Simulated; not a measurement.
# Na2Yb2, PBE with spin-orbit coupling: a self-consistent calculation at fixed positions

Program: an electronic-structure code (development build), plane waves with its own PAW datasets. The cell is a known structure type with other elements put in, at an estimated volume. It was generated, and needn't be a real material.

## Input

Lengths are in Å, energies in eV and positions fractional. Keys for the starting density, mixing and convergence are left out.

```yaml
crystal:
  lattice:
    - [0.0, 2.790746, 2.790746]
    - [2.790746, 0.0, 2.790746]
    - [5.581492, 5.581492, 0.0]
  atoms:
    - { symbol: Na, position: [0.0, 0.0, 0.0] }
    - { symbol: Na, position: [0.0, 0.0, 0.5] }
    - { symbol: Yb, position: [0.5, 0.5, 0.25], spin: 1, spin_axis: [0.70711, 0.70711, 0.0] }
    - { symbol: Yb, position: [0.5, 0.5, 0.75], spin: 1, spin_axis: [0.70711, 0.70711, 0.0] }
kpoints:
  mp_grid: { grid: [6, 6, 3], shift: [0.0, 0.0, 0.0] }
magnetization:
  noncollinear: true
  spin_orbit: true
scf:
  occupations: { method: fermi_dirac }
hamiltonian:
  pseudopotentials: { kind: paw_fr }
  xc: pbe
basis:
  ecutwfc: 420
```

## Result

- Free energy: -30590.1457 eV per cell, -7647.5364 eV per atom (its zero depends on the PAW datasets)
- Energy extrapolated to zero smearing: -30589.9999 eV per cell
- Valence electrons: 66
- k-points at the start of the run: 34
- Spin: spinor wavefunctions, with every site's spin moment under 0.01 μB

Electrons near each atom are the smooth valence density's integral over a sphere (radii in Å: Na 1.40, Yb 1.40). The spheres may overlap, only waves up to 11 Å⁻¹ are summed, and the values aren't ionic charges.

| Atom | Electrons |
|---|---|
| Na 1 | 8.70 |
| Na 2 | 8.70 |
| Yb 3 | 22.11 |
| Yb 4 | 22.11 |

Long-wave Fourier components of the smooth valence density, as its integral over the cell times exp(-iG·r), in electrons:

| h k l | d, Å | Re | Im |
|---|---|---|---|
| 0 0 2 | 3.223 | -20.6 | 0.00 |
| 0 1 0 | 3.223 | -20.6 | 0.00 |
| 1 0 0 | 3.223 | -20.6 | 0.00 |
| 1 1 2 | 3.223 | -20.6 | 0.00 |
| 0 1 2 | 2.791 | 43.9 | 0.00 |
| 1 0 2 | 2.791 | 43.9 | 0.00 |
| 1 1 0 | 2.791 | 43.9 | 0.00 |
| 1 2 2 | 1.973 | 34.1 | 0.00 |
| 2 1 2 | 1.973 | 34.1 | 0.00 |
| 0 1 -2 | 1.973 | 34.1 | 0.00 |
| 1 0 -2 | 1.973 | 34.1 | 0.00 |
| 1 1 4 | 1.973 | 34.1 | 0.00 |
| 1 -1 0 | 1.973 | 34.1 | 0.00 |
| 1 2 4 | 1.683 | -10.1 | 0.00 |

This state isn't known to be the ground state.
